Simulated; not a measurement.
# YH2, PBE: a self-consistent calculation at fixed positions

Program: an electronic-structure code (development build), plane waves with its own PAW datasets. The cell is a known structure type with other elements put in, then strained and with its atoms displaced. It was generated, and needn't be a real material.

## Input

Lengths are in Å, energies in eV and positions fractional. Keys for the starting density, mixing and convergence are left out.

```yaml
crystal:
  lattice:
    - [-0.002032, 2.723764, 2.674589]
    - [2.840411, -0.017117, 2.689673]
    - [2.751544, 2.649982, 0.07175]
  atoms:
    - { symbol: "Y", position: [0.078266, 0.948437, 0.015023] }
    - { symbol: H, position: [0.232033, 0.187951, 0.246161] }
    - { symbol: H, position: [0.808827, 0.734809, 0.727989] }
kpoints:
  mp_grid: { grid: [6, 6, 6], shift: [0.5, 0.5, 0.0] }
magnetization:
  spin_polarized: false
scf:
  occupations: { method: fermi_dirac }
  lower_state_search: "off"
hamiltonian:
  pseudopotentials: { kind: paw }
  xc: pbe
basis:
  ecutwfc: 420
```

## Result

- Free energy: -3882.0750 eV per cell, -1294.0250 eV per atom (its zero depends on the PAW datasets)
- Energy extrapolated to zero smearing: -3882.0591 eV per cell
- Valence electrons: 13
- k-points at the start of the run: 108
- Spin: not polarised

Electrons near each atom are the smooth valence density's integral over a sphere (radii in Å: Y 1.40, H 0.66). The spheres may overlap, only waves up to 11 Å⁻¹ are summed, and the values aren't ionic charges.

| Atom | Electrons |
|---|---|
| Y 1 | 8.83 |
| H 2 | 0.68 |
| H 3 | 0.66 |

Long-wave Fourier components of the smooth valence density, as the integral over the cell of the density times exp(-iG·r), in electrons:

| h k l | d, Å | Re | Im |
|---|---|---|---|
| 0 1 0 | 3.173 | 5.47 | 1.81 |
| 1 0 0 | 3.153 | 5.21 | -2.64 |
| 1 1 1 | 3.151 | 4.76 | -1.50 |
| 0 0 1 | 3.041 | 5.13 | -0.50 |
| 0 1 1 | 2.795 | 3.36 | 0.64 |
| 1 0 1 | 2.694 | 2.50 | -2.53 |
| 1 1 0 | 2.645 | 3.21 | -0.91 |
| 1 -1 0 | 1.973 | 2.81 | -2.40 |
| 1 2 1 | 1.953 | 3.48 | 0.54 |
| 2 1 1 | 1.908 | 2.66 | -1.71 |
| 1 1 2 | 1.908 | 3.25 | -0.64 |
| 1 0 -1 | 1.891 | 3.17 | -1.17 |
| 0 1 -1 | 1.867 | 3.09 | 1.14 |
| 0 2 1 | 1.699 | 1.50 | 0.94 |

This state isn't known to be the ground state.
